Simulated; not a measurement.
# Ce2BaCuN5, a composed functional: a self-consistent calculation at fixed positions

Program: an electronic-structure code (development build), plane waves with its own PAW datasets. The cell is a known structure type with other elements put in, at an estimated volume. It was generated, and needn't be a real material.

## Input

Lengths are in Å, energies in eV and positions fractional. Keys for the starting density, mixing and convergence are left out.

```yaml
crystal:
  lattice:
    - [0.0, 6.00523477, 0.0]
    - [3.9187237, 0.0, 0.0]
    - [1.95936185, 3.00261789, -5.90883063]
  atoms:
    - { symbol: Ce, position: [0.7022, 0.2022, 0.5956] }
    - { symbol: Ce, position: [0.2978, 0.7978, 0.4044] }
    - { symbol: Ba, position: [0.0, 0.0, 0.0] }
    - { symbol: Cu, position: [0.5, 0.5, 0.0] }
    - { symbol: "N", position: [0.1103, 0.3504, 0.2992] }
    - { symbol: "N", position: [0.5905, 0.3504, 0.2992] }
    - { symbol: "N", position: [0.8897, 0.6496, 0.7008] }
    - { symbol: "N", position: [0.4095, 0.6496, 0.7008] }
    - { symbol: "N", position: [0.5, 0.0, 0.0] }
kpoints:
  mp_grid: { grid: [4, 5, 3], shift: [0.5, 0.0, 0.5] }
magnetization:
  spin_polarized: false
scf:
  occupations: { method: cold, width: 0.1639 }
  lower_state_search: standard
hamiltonian:
  pseudopotentials: { kind: paw }
  xc: { exchange: r2scan, correlation: pbe }
basis:
  ecutwfc: 500
```

## Result

- Free energy: -27702.2547 eV per cell, -3078.0283 eV per atom (its zero depends on the PAW datasets)
- Energy extrapolated to zero smearing: -27702.2633 eV per cell
- Valence electrons: 78
- k-points at the start of the run: 30
- Spin: not polarised

Electrons near each atom are the smooth valence density's integral over a sphere (radii in Å: Ce 1.40, Ba 1.40, Cu 1.40, N 1.02). The spheres may overlap, only waves up to 11 Å⁻¹ are summed, and the values aren't ionic charges.

| Atom | Electrons |
|---|---|
| Ce 1 | 9.41 |
| Ce 2 | 9.41 |
| Ba 3 | 7.37 |
| Cu 4 | 18.83 |
| N 5 | 4.70 |
| N 6 | 4.70 |
| N 7 | 4.70 |
| N 8 | 4.70 |
| N 9 | 4.83 |

Long-wave Fourier components of the smooth valence density, as its integral over the cell times exp(-iG·r), in electrons:

| h k l | d, Å | Re | Im |
|---|---|---|---|
| 0 0 1 | 5.909 | 8.78 | 0.00 |
| 1 0 1 | 5.354 | -20.6 | 0.00 |
| 1 0 0 | 5.354 | -20.6 | 0.00 |
| 0 1 0 | 3.720 | -12.7 | 0.00 |
| 0 1 1 | 3.720 | -12.7 | 0.00 |
| 1 0 -1 | 3.294 | -5.53 | 0.00 |
| 1 0 2 | 3.294 | -5.53 | 0.00 |
| 1 1 1 | 3.282 | 5.62 | 0.00 |
| 1 -1 0 | 3.282 | 5.62 | 0.00 |
| 2 0 1 | 3.003 | 16.4 | 0.00 |
| 0 0 2 | 2.954 | 13.1 | 0.00 |
| 1 1 0 | 2.869 | 20.5 | 0.00 |
| 1 1 2 | 2.869 | 20.5 | 0.00 |
| 1 -1 1 | 2.869 | 20.5 | 0.00 |

This state isn't known to be the ground state.
